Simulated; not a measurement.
# Sb2Tm2, PBE: a self-consistent calculation at fixed positions

Program: an electronic-structure code (development build), plane waves with its own PAW datasets. The cell matches entry 1539392 of the Crystallography Open Database, at 1.024 times its volume per atom.

## Input

Lengths are in Å, energies in eV and positions fractional. Keys for the starting density, mixing and convergence are left out.

```yaml
crystal:
  lattice:
    - [0.0, 3.07700427, 3.07700427]
    - [6.15400854, 0.0, 6.15400854]
    - [3.07700427, 3.07700427, 0.0]
  atoms:
    - { symbol: Sb, position: [0.0, 0.0, 0.0] }
    - { symbol: Sb, position: [0.0, 0.5, 0.0] }
    - { symbol: Tm, position: [0.5, 0.25, 0.5], spin: 2.0 }
    - { symbol: Tm, position: [0.5, 0.75, 0.5], spin: 2.0 }
kpoints:
  mp_grid: { grid: [5, 3, 5], shift: [0.5, 0.0, 0.5] }
magnetization:
  spin_polarized: true
scf:
  occupations: { method: fermi_dirac }
hamiltonian:
  pseudopotentials: { kind: paw }
  xc: pbe
basis:
  ecutwfc: 420
```

## Result

- Free energy: -38795.9619 eV per cell, -9698.9905 eV per atom (its zero depends on the PAW datasets)
- Energy extrapolated to zero smearing: -38795.7335 eV per cell
- Valence electrons: 76
- k-points at the start of the run: 38 (the crystal's symmetry wasn't imposed)
- Spin: collinear
- Total spin moment of the cell: about 3.1 μB

Electrons near each atom are the smooth valence density's integral over a sphere (radii in Å: Sb 1.40, Tm 1.40). The spheres may overlap, only waves up to 11 Å⁻¹ are summed, and the values aren't ionic charges. The spin moments are the program's own, from other spheres that don't overlap.

| Atom | Electrons | Spin moment, μB |
|---|---|---|
| Sb 1 | 13.31 | 0.02 |
| Sb 2 | 13.31 | 0.02 |
| Tm 3 | 20.87 | 1.48 |
| Tm 4 | 20.87 | 1.48 |

Long-wave Fourier components of the smooth valence density, as its integral over the cell times exp(-iG·r), in electrons:

| h k l | d, Å | Re | Im |
|---|---|---|---|
| 0 0 1 | 3.553 | -13.9 | 0.00 |
| 0 2 0 | 3.553 | -13.9 | 0.00 |
| 1 0 0 | 3.553 | -13.9 | 0.00 |
| 1 2 1 | 3.553 | -14.0 | 0.00 |
| 0 2 1 | 3.077 | 50.0 | 0.00 |
| 1 0 1 | 3.077 | 50.0 | 0.00 |
| 1 2 0 | 3.077 | 50.0 | 0.00 |
| 0 2 -1 | 2.176 | 37.9 | 0.00 |
| 1 0 -1 | 2.176 | 37.9 | 0.00 |
| 1 2 2 | 2.176 | 37.9 | 0.00 |
| 1 4 1 | 2.176 | 37.9 | 0.00 |
| 1 -2 0 | 2.176 | 37.9 | 0.00 |
| 2 2 1 | 2.176 | 37.9 | 0.00 |
| 0 2 2 | 1.855 | -11.0 | 0.00 |

A later search on this cell and these settings reached a state 1.9 meV per atom lower, so the state above isn't the ground state. An open f shell has many self-consistent states, and a run often ends in a higher one.
